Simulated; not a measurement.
# BiSr2O4, HSE06: a self-consistent calculation at fixed positions

Program: an electronic-structure code (development build), plane waves with its own PAW datasets. The cell is a known structure type with other elements put in, then strained and with its atoms displaced. It was generated, and needn't be a real material.

## Input

Lengths are in Å, energies in eV and positions fractional. Keys for the starting density, mixing and convergence are left out.

```yaml
crystal:
  lattice:
    - [0.066167, 4.055514, -0.07195]
    - [4.187519, 0.066167, 0.051023]
    - [2.044873, 2.17643, -6.45692]
  atoms:
    - { symbol: Bi, position: [0.008351, 0.017454, 0.00037] }
    - { symbol: Sr, position: [0.368007, 0.347967, 0.289257] }
    - { symbol: Sr, position: [0.643428, 0.660287, 0.712054] }
    - { symbol: O, position: [0.992798, 0.477242, 0.008013] }
    - { symbol: O, position: [0.485497, 0.008488, 0.998651] }
    - { symbol: O, position: [0.147879, 0.17651, 0.689728] }
    - { symbol: O, position: [0.860688, 0.857008, 0.331431] }
kpoints:
  mp_grid: { grid: [3, 3, 2], shift: [0, 0, 0] }
magnetization:
  spin_polarized: false
scf:
  occupations: { method: fermi_dirac, width: 0.0138 }
hamiltonian:
  pseudopotentials: { kind: paw }
  xc: hse06
basis:
  ecutwfc: 420
```

## Result

The hybrid ran on the mesh above. Its free energy and density were then corrected to a 5×5×3 mesh, by adding the change that a PBE run showed between the two meshes.

- Free energy: -21764.9147 eV per cell, -3109.2735 eV per atom (its zero depends on the PAW datasets)
- Valence electrons: 59
- k-points at the start of the run: 10
- Spin: not polarised

Electrons near each atom are the smooth valence density's integral over a sphere (radii in Å: Bi 1.40, Sr 1.40, O 0.95). The spheres may overlap, only waves up to 11 Å⁻¹ are summed, and the values aren't ionic charges.

| Atom | Electrons |
|---|---|
| Bi 1 | 13.65 |
| Sr 2 | 8.00 |
| Sr 3 | 8.01 |
| O 4 | 5.83 |
| O 5 | 5.85 |
| O 6 | 5.72 |
| O 7 | 5.67 |

Long-wave Fourier components of the smooth valence density, as its integral over the cell times exp(-iG·r), in electrons:

| h k l | d, Å | Re | Im |
|---|---|---|---|
| 0 0 1 | 6.442 | 15.3 | 0.06 |
| 0 1 0 | 4.011 | 8.85 | -2.50 |
| 0 1 1 | 3.950 | 7.19 | -2.52 |
| 1 0 1 | 3.906 | 7.45 | -1.23 |
| 1 0 0 | 3.826 | 8.50 | -0.59 |
| 0 0 2 | 3.221 | 3.00 | 0.43 |
| 0 1 -1 | 3.037 | 7.55 | -1.80 |
| 1 0 2 | 3.002 | 7.35 | -0.10 |
| 1 1 1 | 2.960 | 16.7 | -4.45 |
| 0 1 2 | 2.959 | 6.85 | 0.66 |
| 1 0 -1 | 2.895 | 6.72 | -0.87 |
| 1 -1 0 | 2.865 | 16.2 | 0.82 |
| 1 1 2 | 2.698 | -7.64 | -0.41 |
| 1 1 0 | 2.681 | -6.53 | -1.52 |

This state isn't known to be the ground state.
